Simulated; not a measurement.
# Na4O8Pt4, r2SCAN: a self-consistent calculation at fixed positions

Program: an electronic-structure code (development build), plane waves with its own PAW datasets. The cell is a known structure type with other elements put in, at an estimated volume. It was generated, and needn't be a real material.

## Input

Lengths are in Å, energies in eV and positions fractional. Keys for the starting density, mixing and convergence are left out.

```yaml
crystal:
  lattice:
    - [5.417581, 0.0, 0.0]
    - [0.0, 7.100599, 0.0]
    - [0.0, 0.0, 5.220507]
  atoms:
    - { symbol: Na, position: [0.5659, 0.8769, 0.0111] }
    - { symbol: Na, position: [0.4341, 0.1231, 0.5111] }
    - { symbol: Na, position: [0.9341, 0.3769, 0.5111] }
    - { symbol: Na, position: [0.0659, 0.6231, 0.0111] }
    - { symbol: O, position: [0.3847, 0.1649, 0.08] }
    - { symbol: O, position: [0.6153, 0.8351, 0.58] }
    - { symbol: O, position: [0.1153, 0.6649, 0.58] }
    - { symbol: O, position: [0.8847, 0.3351, 0.08] }
    - { symbol: O, position: [0.9636, 0.9136, 0.1584] }
    - { symbol: O, position: [0.0364, 0.0864, 0.6584] }
    - { symbol: O, position: [0.5364, 0.4136, 0.6584] }
    - { symbol: O, position: [0.4636, 0.5864, 0.1584] }
    - { symbol: Pt, position: [0.0633, 0.126, 0.0] }
    - { symbol: Pt, position: [0.9367, 0.874, 0.5] }
    - { symbol: Pt, position: [0.4367, 0.626, 0.5] }
    - { symbol: Pt, position: [0.5633, 0.374, 0.0] }
kpoints:
  mp_grid: { grid: [4, 3, 4], shift: [0.0, 0.0, 0.5] }
magnetization:
  spin_polarized: false
scf:
  occupations: { method: fermi_dirac }
  lower_state_search: "off"
hamiltonian:
  pseudopotentials: { kind: paw }
  xc: r2scan
basis:
  ecutwfc: 500
```

## Result

- Free energy: -60627.4274 eV per cell, -3789.2142 eV per atom (its zero depends on the PAW datasets)
- Energy extrapolated to zero smearing: -60627.3156 eV per cell
- Valence electrons: 156
- k-points at the start of the run: 12
- Spin: not polarised

Electrons near each atom are the smooth valence density's integral over a sphere (radii in Å: Na 1.40, O 0.95, Pt 1.40). The spheres may overlap, only waves up to 11 Å⁻¹ are summed, and the values aren't ionic charges.

| Atom | Electrons |
|---|---|
| Na 1 | 8.49 |
| Na 2 | 8.49 |
| Na 3 | 8.49 |
| Na 4 | 8.49 |
| O 5 | 5.95 |
| O 6 | 5.95 |
| O 7 | 5.95 |
| O 8 | 5.95 |
| O 9 | 5.97 |
| O 10 | 5.97 |
| O 11 | 5.97 |
| O 12 | 5.97 |
| Pt 13 | 18.52 |
| Pt 14 | 18.52 |
| Pt 15 | 18.52 |
| Pt 16 | 18.52 |

Long-wave Fourier components of the smooth valence density, as its integral over the cell times exp(-iG·r), in electrons:

| h k l | d, Å | Re | Im |
|---|---|---|---|
| 1 1 0 | 4.307 | 25.3 | 0.00 |
| 1 -1 0 | 4.307 | 25.3 | 0.00 |
| 0 1 1 | 4.206 | 1.85 | -27.6 |
| 0 1 -1 | 4.206 | -1.85 | -27.6 |
| 0 2 0 | 3.550 | -0.25 | 0.00 |
| 1 1 1 | 3.322 | 0.56 | -8.31 |
| 1 1 -1 | 3.322 | -0.56 | -8.31 |
| 1 -1 1 | 3.322 | 0.56 | -8.31 |
| 1 -1 -1 | 3.322 | -0.56 | -8.31 |
| 1 2 0 | 2.970 | -41.2 | 0.00 |
| 1 -2 0 | 2.970 | 41.2 | 0.00 |
| 2 0 0 | 2.709 | 61.6 | 0.00 |
| 0 0 2 | 2.610 | 64.3 | -32.1 |
| 1 2 1 | 2.581 | 15.2 | -39.9 |

This state isn't known to be the ground state.
